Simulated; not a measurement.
# B2La5N6, r2SCAN: a self-consistent calculation at fixed positions

Program: an electronic-structure code (development build), plane waves with its own PAW datasets. The cell is strained, with displaced atoms. It was generated, and needn't be a real material.

## Input

Lengths are in Å, energies in eV and positions fractional. Keys for the starting density, mixing and convergence are left out.

```yaml
crystal:
  lattice:
    - [0.001023, 3.691447, -0.001715]
    - [6.333464, -1.843976, 0.00114]
    - [2.526067, 0.004764, -8.765905]
  atoms:
    - { symbol: B, position: [0.944372, 0.886014, 0.588341] }
    - { symbol: B, position: [0.025778, 0.092073, 0.418335] }
    - { symbol: La, position: [0.373733, 0.742001, 0.380241] }
    - { symbol: La, position: [0.627667, 0.251009, 0.626318] }
    - { symbol: La, position: [0.30497, 0.61325, 0.819341] }
    - { symbol: La, position: [0.690911, 0.377819, 0.18293] }
    - { symbol: "N", position: [0.04294, 0.045736, 0.256096] }
    - { symbol: "N", position: [0.974378, 0.957106, 0.740228] }
    - { symbol: "N", position: [0.354356, 0.699635, 0.071091] }
    - { symbol: "N", position: [0.630815, 0.301216, 0.927572] }
    - { symbol: La, position: [0.000155, 0.99927, 0.998779] }
    - { symbol: "N", position: [0.171246, 0.322387, 0.422345] }
    - { symbol: "N", position: [0.836715, 0.651592, 0.582517] }
kpoints:
  mp_grid: { grid: [5, 3, 2], shift: [0.5, 0.5, 0.0] }
magnetization:
  spin_polarized: false
scf:
  occupations: { method: fermi_dirac, width: 0.0793 }
  lower_state_search: "off"
hamiltonian:
  pseudopotentials: { kind: paw }
  xc: r2scan
basis:
  ecutwfc: 500
```

## Result

- Free energy: -33964.7967 eV per cell, -2612.6767 eV per atom (its zero depends on the PAW datasets)
- Energy extrapolated to zero smearing: -33964.7867 eV per cell
- Valence electrons: 91
- k-points at the start of the run: 16
- Spin: not polarised

Electrons near each atom are the smooth valence density's integral over a sphere (radii in Å: B 1.15, La 1.40, N 1.02). The spheres may overlap, only waves up to 11 Å⁻¹ are summed, and the values aren't ionic charges.

| Atom | Electrons |
|---|---|
| B 1 | 3.75 |
| B 2 | 3.77 |
| La 3 | 8.25 |
| La 4 | 8.28 |
| La 5 | 8.23 |
| La 6 | 8.22 |
| N 7 | 4.95 |
| N 8 | 4.97 |
| N 9 | 4.75 |
| N 10 | 4.77 |
| La 11 | 8.31 |
| N 12 | 5.04 |
| N 13 | 5.05 |

Long-wave Fourier components of the smooth valence density, as the integral over the cell of the density times exp(-iG·r), in electrons:

| h k l | d, Å | Re | Im |
|---|---|---|---|
| 0 0 1 | 8.766 | -0.99 | 0.56 |
| 0 1 0 | 6.086 | 0.86 | -0.52 |
| 0 1 1 | 5.809 | -1.38 | -0.40 |
| 0 1 -1 | 4.455 | 3.43 | 0.36 |
| 0 0 2 | 4.383 | 1.99 | -0.19 |
| 0 1 2 | 4.142 | -2.28 | 0.56 |
| 1 0 0 | 3.533 | 4.02 | -0.48 |
| 1 -1 0 | 3.532 | 4.83 | -0.68 |
| 1 0 1 | 3.373 | -7.09 | -0.18 |
| 1 -1 -1 | 3.370 | -5.60 | 0.09 |
| 1 -1 1 | 3.190 | 2.14 | -0.28 |
| 1 0 -1 | 3.188 | 1.81 | -0.47 |
| 0 1 -2 | 3.165 | 0.13 | 0.33 |
| 0 2 1 | 3.159 | 11.2 | 1.30 |

This state isn't known to be the ground state.
